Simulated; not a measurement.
# Ag2O2Ni, r2SCAN: a self-consistent calculation at fixed positions

Program: an electronic-structure code (development build), plane waves with its own PAW datasets. The cell is disordered. It was generated, and needn't be a real material.

## Input

Lengths are in Å, energies in eV and positions fractional. Keys for the starting density, mixing and convergence are left out.

```yaml
crystal:
  lattice:
    - [4.53004, 0.360011, 0.088753]
    - [-0.374717, 3.364134, -0.231341]
    - [0.273056, 0.152612, 3.841744]
  atoms:
    - { symbol: Ag, position: [0.372746, 0.948336, 0.030364] }
    - { symbol: Ag, position: [0.861649, 0.869023, 0.334036] }
    - { symbol: O, position: [0.461916, 0.108029, 0.53945] }
    - { symbol: O, position: [0.445333, 0.548392, 0.418378] }
    - { symbol: Ni, position: [0.79008, 0.401519, 0.818169] }
kpoints:
  mp_grid: { grid: [4, 5, 5], shift: [0.0, 0.0, 0.0] }
magnetization:
  spin_polarized: false
scf:
  occupations: { method: cold, width: 0.0833 }
  lower_state_search: "off"
hamiltonian:
  pseudopotentials: { kind: paw }
  xc: r2scan
basis:
  ecutwfc: 500
```

## Result

- Free energy: -22179.8784 eV per cell, -4435.9757 eV per atom (its zero depends on the PAW datasets)
- Energy extrapolated to zero smearing: -22179.8785 eV per cell
- Valence electrons: 68
- k-points at the start of the run: 51
- Spin: not polarised

Electrons near each atom are the smooth valence density's integral over a sphere (radii in Å: Ag 1.40, O 0.95, Ni 1.38). The spheres may overlap, only waves up to 11 Å⁻¹ are summed, and the values aren't ionic charges.

| Atom | Electrons |
|---|---|
| Ag 1 | 18.52 |
| Ag 2 | 18.46 |
| O 3 | 5.73 |
| O 4 | 5.63 |
| Ni 5 | 17.54 |

Long-wave Fourier components of the smooth valence density, as the integral over the cell of the density times exp(-iG·r), in electrons:

| h k l | d, Å | Re | Im |
|---|---|---|---|
| 1 0 0 | 4.523 | -6.73 | 12.9 |
| 0 0 1 | 3.836 | 4.21 | -2.95 |
| 0 1 0 | 3.389 | 9.70 | 4.57 |
| 1 0 1 | 3.068 | -9.68 | -7.41 |
| 1 0 -1 | 2.801 | 2.25 | -4.32 |
| 1 -1 0 | 2.752 | -7.88 | -14.0 |
| 1 1 0 | 2.675 | -1.32 | -9.12 |
| 0 1 -1 | 2.583 | -12.9 | 12.9 |
| 0 1 1 | 2.498 | 17.7 | -17.2 |
| 1 -1 1 | 2.330 | -9.76 | -24.3 |
| 2 0 0 | 2.262 | -6.46 | 28.7 |
| 1 1 1 | 2.223 | 14.3 | -16.0 |
| 1 1 -1 | 2.166 | -17.3 | -21.7 |
| 1 -1 -1 | 2.152 | -24.3 | 9.32 |

This state isn't known to be the ground state. Spin polarisation was switched off, and a magnetic state may lie much lower.
